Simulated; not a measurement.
# Y2Mn2F6, r2SCAN: a self-consistent calculation at fixed positions

Program: an electronic-structure code (development build), plane waves with its own PAW datasets. The cell is a known structure type with other elements put in, at an estimated volume. It was generated, and needn't be a real material.

## Input

Lengths are in Å, energies in eV and positions fractional. Keys for the starting density, mixing and convergence are left out.

```yaml
crystal:
  lattice:
    - [1.88756013, 3.26936157, 0.0]
    - [-3.77513123, 0.0, 0.0]
    - [0.0, 0.0, 11.80706554]
  atoms:
    - { symbol: "Y", position: [0.0, 0.0, 0.0] }
    - { symbol: "Y", position: [0.0, 0.0, 0.5] }
    - { symbol: Mn, position: [0.66667, 0.33334, 0.25] }
    - { symbol: Mn, position: [0.33333, 0.66667, 0.75] }
    - { symbol: F, position: [0.0, 0.0, 0.25] }
    - { symbol: F, position: [0.0, 0.0, 0.75] }
    - { symbol: F, position: [0.66667, 0.33334, 0.08707] }
    - { symbol: F, position: [0.33333, 0.66667, 0.58707] }
    - { symbol: F, position: [0.66667, 0.33334, 0.41293] }
    - { symbol: F, position: [0.33334, 0.66667, 0.91293] }
kpoints:
  mp_grid: { grid: [6, 6, 2], shift: [0.0, 0.0, 0.5] }
magnetization:
  spin_polarized: false
scf:
  occupations: { method: methfessel_paxton, width: 0.1371 }
  lower_state_search: "off"
hamiltonian:
  pseudopotentials: { kind: paw }
  xc: r2scan
basis:
  ecutwfc: 500
```

## Result

- Free energy: -20386.6825 eV per cell, -2038.6682 eV per atom (its zero depends on the PAW datasets)
- Energy extrapolated to zero smearing: -20386.6714 eV per cell
- Valence electrons: 94
- k-points at the start of the run: 7
- Spin: not polarised

Electrons near each atom are the smooth valence density's integral over a sphere (radii in Å: Y 1.40, Mn 1.40, F 0.96). The spheres may overlap, only waves up to 11 Å⁻¹ are summed, and the values aren't ionic charges.

| Atom | Electrons |
|---|---|
| Y 1 | 8.78 |
| Y 2 | 8.78 |
| Mn 3 | 14.59 |
| Mn 4 | 14.59 |
| F 5 | 6.71 |
| F 6 | 6.71 |
| F 7 | 6.80 |
| F 8 | 6.80 |
| F 9 | 6.80 |
| F 10 | 6.80 |

Long-wave Fourier components of the smooth valence density, as its integral over the cell times exp(-iG·r), in electrons:

| h k l | d, Å | Re | Im |
|---|---|---|---|
| 0 0 2 | 5.904 | -11.0 | 0.00 |
| 0 1 0 | 3.269 | 0.35 | 0.00 |
| 1 0 0 | 3.269 | 0.35 | 0.00 |
| 1 -1 0 | 3.269 | 0.35 | 0.00 |
| 0 1 1 | 3.151 | -28.5 | 0.00 |
| 0 1 -1 | 3.151 | 28.5 | 0.00 |
| 1 0 1 | 3.151 | 28.5 | 0.00 |
| 1 0 -1 | 3.151 | -28.5 | 0.00 |
| 1 -1 1 | 3.151 | -28.5 | 0.00 |
| 1 -1 -1 | 3.151 | 28.5 | 0.00 |
| 0 0 4 | 2.952 | 29.2 | 0.00 |
| 0 1 2 | 2.860 | 4.57 | 0.00 |
| 0 1 -2 | 2.860 | 4.57 | 0.00 |
| 1 0 2 | 2.860 | 4.57 | 0.00 |

This state isn't known to be the ground state.
